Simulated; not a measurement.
# Au6Cd2, r2SCAN: a self-consistent calculation at fixed positions

Program: an electronic-structure code (development build), plane waves with its own PAW datasets. The cell is strained, with displaced atoms. It was generated, and needn't be a real material.

## Input

Lengths are in Å, energies in eV and positions fractional. Keys for the starting density, mixing and convergence are left out.

```yaml
crystal:
  lattice:
    - [4.160167, -0.032071, -4.197281]
    - [-0.023724, 4.201325, 0.008302]
    - [4.198939, -0.015378, 4.235847]
  atoms:
    - { symbol: Au, position: [0.204416, 0.476799, 0.7698] }
    - { symbol: Au, position: [0.767974, 0.471353, 0.274708] }
    - { symbol: Au, position: [0.00192, 0.971938, 0.486583] }
    - { symbol: Au, position: [0.492139, 0.041985, 0.930211] }
    - { symbol: Cd, position: [0.030578, 0.896493, 0.086042] }
    - { symbol: Cd, position: [0.511318, 0.984398, 0.501865] }
    - { symbol: Au, position: [0.325648, 0.477605, 0.25172] }
    - { symbol: Au, position: [0.70404, 0.552944, 0.819238] }
kpoints:
  mp_grid: { grid: [3, 4, 3], shift: [0.5, 0.5, 0.5] }
magnetization:
  spin_polarized: false
scf:
  occupations: { method: fermi_dirac }
  lower_state_search: "off"
hamiltonian:
  pseudopotentials: { kind: paw }
  xc: r2scan
basis:
  ecutwfc: 500
```

## Result

- Free energy: -95516.4569 eV per cell, -11939.5571 eV per atom (its zero depends on the PAW datasets)
- Energy extrapolated to zero smearing: -95516.4049 eV per cell
- Valence electrons: 154
- k-points at the start of the run: 18
- Spin: not polarised

Electrons near each atom are the smooth valence density's integral over a sphere (radii in Å: Au 1.40, Cd 1.40). The spheres may overlap, only waves up to 11 Å⁻¹ are summed, and the values aren't ionic charges.

| Atom | Electrons |
|---|---|
| Au 1 | 17.84 |
| Au 2 | 17.97 |
| Au 3 | 17.94 |
| Au 4 | 18.09 |
| Cd 5 | 18.99 |
| Cd 6 | 18.84 |
| Au 7 | 17.93 |
| Au 8 | 18.00 |

Long-wave Fourier components of the smooth valence density, as the integral over the cell of the density times exp(-iG·r), in electrons:

| h k l | d, Å | Re | Im |
|---|---|---|---|
| 0 0 1 | 5.964 | 2.25 | -4.75 |
| 1 0 0 | 5.909 | -6.01 | -1.42 |
| 1 0 -1 | 4.216 | -1.19 | 8.20 |
| 0 1 0 | 4.201 | -0.10 | 8.02 |
| 1 0 1 | 4.179 | 1.42 | -12.5 |
| 0 1 -1 | 3.443 | -10.7 | 2.68 |
| 1 -1 0 | 3.442 | 5.29 | -14.4 |
| 0 1 1 | 3.426 | -10.6 | 2.81 |
| 1 1 0 | 3.407 | -2.27 | 9.06 |
| 1 -1 -1 | 2.982 | 10.7 | -3.49 |
| 0 0 2 | 2.982 | -3.04 | 14.5 |
| 1 -1 1 | 2.980 | -5.76 | -22.2 |
| 1 1 -1 | 2.970 | -0.86 | 25.9 |
| 2 0 0 | 2.955 | 11.2 | -6.59 |

This state isn't known to be the ground state.
